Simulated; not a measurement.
# Zr4As8, PBE: a self-consistent calculation at fixed positions

Program: an electronic-structure code (development build), plane waves with its own PAW datasets. The cell is a slab in vacuum. It was generated, and needn't be a real material.

## Input

Lengths are in Å, energies in eV and positions fractional. Keys for the starting density, mixing and convergence are left out.

```yaml
crystal:
  lattice:
    - [3.865148, 0.0, 0.0]
    - [-0.191604, -9.490402, 0.0]
    - [0.0, 0.0, 13.791548]
  atoms:
    - { symbol: Zr, position: [0.782127, 0.809544, 0.436601] }
    - { symbol: Zr, position: [0.255126, 0.134542, 0.213612] }
    - { symbol: Zr, position: [0.265054, 0.293386, 0.460388] }
    - { symbol: Zr, position: [0.784357, 0.64505, 0.194519] }
    - { symbol: As, position: [0.762523, 0.119679, 0.36928] }
    - { symbol: As, position: [0.265034, 0.829539, 0.284372] }
    - { symbol: As, position: [0.262855, 0.633302, 0.037553] }
    - { symbol: As, position: [0.75429, 0.334669, 0.119135] }
    - { symbol: As, position: [0.773875, 0.500716, 0.381498] }
    - { symbol: As, position: [0.261805, 0.438857, 0.26716] }
    - { symbol: As, position: [0.222196, 0.050152, 0.028557] }
    - { symbol: As, position: [0.776467, 0.954382, 0.147105] }
kpoints:
  mp_grid: { grid: [5, 2, 1], shift: [0.5, 0.5, 0.0] }
magnetization:
  spin_polarized: false
scf:
  occupations: { method: fermi_dirac }
  lower_state_search: "off"
hamiltonian:
  pseudopotentials: { kind: paw }
  xc: pbe
basis:
  ecutwfc: 420
```

## Result

- Free energy: -55584.8467 eV per cell, -4632.0706 eV per atom (its zero depends on the PAW datasets)
- Energy extrapolated to zero smearing: -55584.6275 eV per cell
- Valence electrons: 168
- k-points at the start of the run: 5
- Spin: not polarised

Electrons near each atom are the smooth valence density's integral over a sphere (radii in Å: Zr 1.40, As 1.40). The spheres may overlap, only waves up to 11 Å⁻¹ are summed, and the values aren't ionic charges.

| Atom | Electrons |
|---|---|
| Zr 1 | 9.76 |
| Zr 2 | 10.02 |
| Zr 3 | 9.82 |
| Zr 4 | 9.90 |
| As 5 | 14.04 |
| As 6 | 14.06 |
| As 7 | 13.68 |
| As 8 | 13.75 |
| As 9 | 14.10 |
| As 10 | 14.06 |
| As 11 | 13.83 |
| As 12 | 14.06 |

Long-wave Fourier components of the smooth valence density, as its integral over the cell times exp(-iG·r), in electrons:

| h k l | d, Å | Re | Im |
|---|---|---|---|
| 0 0 1 | 13.791 | 7.75 | -107 |
| 0 1 0 | 9.490 | 1.81 | -4.45 |
| 0 1 1 | 7.818 | 6.53 | 6.39 |
| 0 1 -1 | 7.818 | 10.8 | 5.01 |
| 0 0 2 | 6.896 | -4.42 | -0.38 |
| 0 1 2 | 5.579 | 3.36 | -10.3 |
| 0 1 -2 | 5.579 | 3.04 | 3.86 |
| 0 2 0 | 4.745 | 12.0 | -2.38 |
| 0 0 3 | 4.597 | 7.47 | -27.7 |
| 0 2 1 | 4.487 | 18.2 | -25.3 |
| 0 2 -1 | 4.487 | 7.17 | -6.15 |
| 0 1 3 | 4.137 | -11.5 | 5.16 |
| 0 1 -3 | 4.137 | 6.74 | 8.33 |
| 0 2 2 | 3.909 | -3.47 | -14.8 |

This state isn't known to be the ground state.
